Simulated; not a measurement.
# O3Mn2Rb2, PBE +U: a self-consistent calculation at fixed positions

Program: an electronic-structure code (development build), plane waves with its own PAW datasets. The cell is a known structure type with other elements put in, at an estimated volume. It was generated, and needn't be a real material.

## Input

Lengths are in Å, energies in eV and positions fractional. Keys for the starting density, mixing and convergence are left out.

```yaml
crystal:
  lattice:
    - [2.84280527, 4.92388217, 0.0]
    - [-2.84280527, 4.92388217, 0.0]
    - [0.0, -3.28258548, 4.70251199]
  atoms:
    - { symbol: O, position: [0.0, 0.0, 0.5] }
    - { symbol: O, position: [0.5, 0.0, 0.5] }
    - { symbol: O, position: [0.0, 0.5, 0.5] }
    - { symbol: Mn, position: [0.2351, 0.2351, 0.7053], spin: 4.5, spin_axis: [0.28785, -0.16048, 0.94413] }
    - { symbol: Mn, position: [0.7649, 0.7649, 0.2947], spin: 4.5, spin_axis: [0.18921, 0.76095, -0.62061] }
    - { symbol: Rb, position: [0.0, 0.0, 0.0] }
    - { symbol: Rb, position: [0.5, 0.5, 0.5] }
kpoints:
  mp_grid: { grid: [4, 4, 4], shift: [0.0, 0.0, 0.5] }
magnetization:
  noncollinear: true
  spin_orbit: false
scf:
  occupations: { method: cold, width: 0.1527 }
hamiltonian:
  pseudopotentials: { kind: paw }
  xc: pbe
  hubbard:
    projectors: all-electron-ortho-atomic
    sites: [{ species: Mn, l: d, u_eff: 2.3 }]
basis:
  ecutwfc: 420
```

## Result

- Free energy: -16032.4568 eV per cell, -2290.3510 eV per atom (its zero depends on the PAW datasets)
- Energy extrapolated to zero smearing: -16032.4569 eV per cell
- Valence electrons: 66
- k-points at the start of the run: 64
- Spin: spinor wavefunctions
- Total spin moment of the cell: about (2.1, 2.6, 1.4) μB

Electrons near each atom are the smooth valence density's integral over a sphere (radii in Å: O 0.95, Mn 1.40, Rb 1.40). The spheres may overlap, only waves up to 11 Å⁻¹ are summed, and the values aren't ionic charges. The spin moments are the program's own, under a smooth weight round each atom that overlaps its neighbours', so an atom can show some of a neighbour's spin and they needn't add up to the total.

| Atom | Electrons | Spin moment (x, y, z), μB |
|---|---|---|
| O 1 | 5.68 | 0.10, 0.12, 0.07 |
| O 2 | 5.68 | 0.10, 0.12, 0.07 |
| O 3 | 5.68 | 0.10, 0.12, 0.07 |
| Mn 4 | 14.76 | 1.04, -0.69, 3.57 |
| Mn 5 | 14.76 | 0.67, 2.84, -2.42 |
| Rb 6 | 7.53 | 0.01, 0.01, 0.00 |
| Rb 7 | 7.53 | 0.01, 0.01, 0.00 |

Eigenvalues of the Hubbard occupation matrices (spin and orbital together):

- Mn 4 3d: 0.07 0.10 0.10 0.17 0.17 0.93 0.93 0.96 0.99 0.99
- Mn 5 3d: 0.07 0.10 0.10 0.17 0.17 0.93 0.93 0.96 0.99 0.99

Long-wave Fourier components of the smooth valence density, as its integral over the cell times exp(-iG·r), in electrons:

| h k l | d, Å | Re | Im |
|---|---|---|---|
| 0 0 1 | 4.702 | -23.7 | 0.00 |
| 0 1 0 | 4.649 | 7.89 | 0.00 |
| 1 0 0 | 4.649 | 7.89 | 0.00 |
| 1 1 -1 | 4.649 | 7.89 | 0.00 |
| 1 1 0 | 4.037 | -17.2 | 0.00 |
| 0 1 -1 | 4.037 | -17.2 | 0.00 |
| 1 0 -1 | 4.037 | -17.2 | 0.00 |
| 0 1 1 | 2.867 | 22.2 | 0.00 |
| 1 0 1 | 2.867 | 22.2 | 0.00 |
| 1 1 -2 | 2.867 | 22.2 | 0.00 |
| 1 -1 0 | 2.843 | 23.3 | 0.00 |
| 1 2 -1 | 2.843 | 23.3 | 0.00 |
| 2 1 -1 | 2.843 | 23.3 | 0.00 |
| 1 1 1 | 2.448 | 11.9 | 0.00 |

This state isn't known to be the ground state.
